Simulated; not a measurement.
# Ti4O11CSr4, r2SCAN: a self-consistent calculation at fixed positions

Program: an electronic-structure code (development build), plane waves with its own PAW datasets. The cell is a crystal's, with a point defect. It was generated, and needn't be a real material.

## Input

Lengths are in Å, energies in eV and positions fractional. Keys for the starting density, mixing and convergence are left out.

```yaml
crystal:
  lattice:
    - [3.94105527, 3.94105527, 0.0]
    - [-3.94105527, 3.94105527, 0.0]
    - [0.0, 0.0, 7.88211055]
  atoms:
    - { symbol: Ti, position: [0.0, 0.0, 0.0] }
    - { symbol: Ti, position: [0.0, 0.0, 0.5] }
    - { symbol: Ti, position: [0.5, 0.5, 0.013674117] }
    - { symbol: Ti, position: [0.5, 0.5, 0.486325883] }
    - { symbol: O, position: [0.25, 0.75, 0.0] }
    - { symbol: O, position: [0.25, 0.75, 0.5] }
    - { symbol: O, position: [0.75, 0.25, 0.0] }
    - { symbol: O, position: [0.75, 0.25, 0.5] }
    - { symbol: O, position: [0.25, 0.25, 0.0] }
    - { symbol: O, position: [0.25, 0.25, 0.5] }
    - { symbol: O, position: [0.75, 0.75, 0.0] }
    - { symbol: O, position: [0.75, 0.75, 0.5] }
    - { symbol: O, position: [0.0, 0.0, 0.25] }
    - { symbol: O, position: [0.0, 0.0, 0.75] }
    - { symbol: O, position: [0.5, 0.5, 0.25] }
    - { symbol: C, position: [0.5, 0.5, 0.75], spin: 2.0 }
    - { symbol: Sr, position: [0.5, 0.0, 0.25] }
    - { symbol: Sr, position: [0.5, 0.0, 0.75] }
    - { symbol: Sr, position: [0.0, 0.5, 0.25] }
    - { symbol: Sr, position: [0.0, 0.5, 0.75] }
kpoints:
  mp_grid: { grid: [3, 3, 3], shift: [0.0, 0.0, 0.0] }
magnetization:
  spin_polarized: true
scf:
  occupations: { method: fermi_dirac, width: 0.0178 }
hamiltonian:
  pseudopotentials: { kind: paw }
  xc: r2scan
basis:
  ecutwfc: 500
```

## Result

- Free energy: -30775.6170 eV per cell, -1538.7808 eV per atom (its zero depends on the PAW datasets)
- Energy extrapolated to zero smearing: -30775.6170 eV per cell
- Valence electrons: 158
- k-points at the start of the run: 6
- Spin: collinear
- Total spin moment of the cell: about 2.0 μB

Electrons near each atom are the smooth valence density's integral over a sphere (radii in Å: Ti 1.40, O 0.95, C 1.06, Sr 1.40). The spheres may overlap, only waves up to 11 Å⁻¹ are summed, and the values aren't ionic charges. The spin moments are the program's own, from other spheres that don't overlap.

| Atom | Electrons | Spin moment, μB |
|---|---|---|
| Ti 1 | 11.86 | 0.00 |
| Ti 2 | 11.86 | 0.00 |
| Ti 3 | 12.04 | -0.01 |
| Ti 4 | 12.04 | -0.01 |
| O 5 | 5.75 | 0.04 |
| O 6 | 5.75 | 0.04 |
| O 7 | 5.75 | 0.04 |
| O 8 | 5.75 | 0.04 |
| O 9 | 5.75 | 0.04 |
| O 10 | 5.75 | 0.04 |
| O 11 | 5.75 | 0.04 |
| O 12 | 5.75 | 0.04 |
| O 13 | 5.76 | 0.02 |
| O 14 | 5.76 | 0.01 |
| O 15 | 5.85 | -0.01 |
| C 16 | 3.65 | 0.95 |
| Sr 17 | 8.03 | 0.00 |
| Sr 18 | 8.04 | 0.03 |
| Sr 19 | 8.03 | 0.00 |
| Sr 20 | 8.04 | 0.03 |

Long-wave Fourier components of the smooth valence density, as its integral over the cell times exp(-iG·r), in electrons:

| h k l | d, Å | Re | Im |
|---|---|---|---|
| 0 0 1 | 7.882 | 0.00 | -3.87 |
| 0 1 0 | 5.574 | 2.06 | 0.00 |
| 1 0 0 | 5.574 | 2.06 | 0.00 |
| 0 1 1 | 4.551 | 0.00 | 3.65 |
| 0 1 -1 | 4.551 | 0.00 | -3.65 |
| 1 0 1 | 4.551 | 0.00 | 3.65 |
| 1 0 -1 | 4.551 | 0.00 | -3.65 |
| 0 0 2 | 3.941 | 32.6 | 0.00 |
| 1 -1 0 | 3.941 | 28.5 | 0.00 |
| 1 1 0 | 3.941 | 28.5 | 0.00 |
| 1 -1 1 | 3.525 | 0.00 | -3.49 |
| 1 -1 -1 | 3.525 | 0.00 | 3.49 |
| 1 1 1 | 3.525 | 0.00 | -3.49 |
| 1 1 -1 | 3.525 | 0.00 | 3.49 |

This state isn't known to be the ground state.
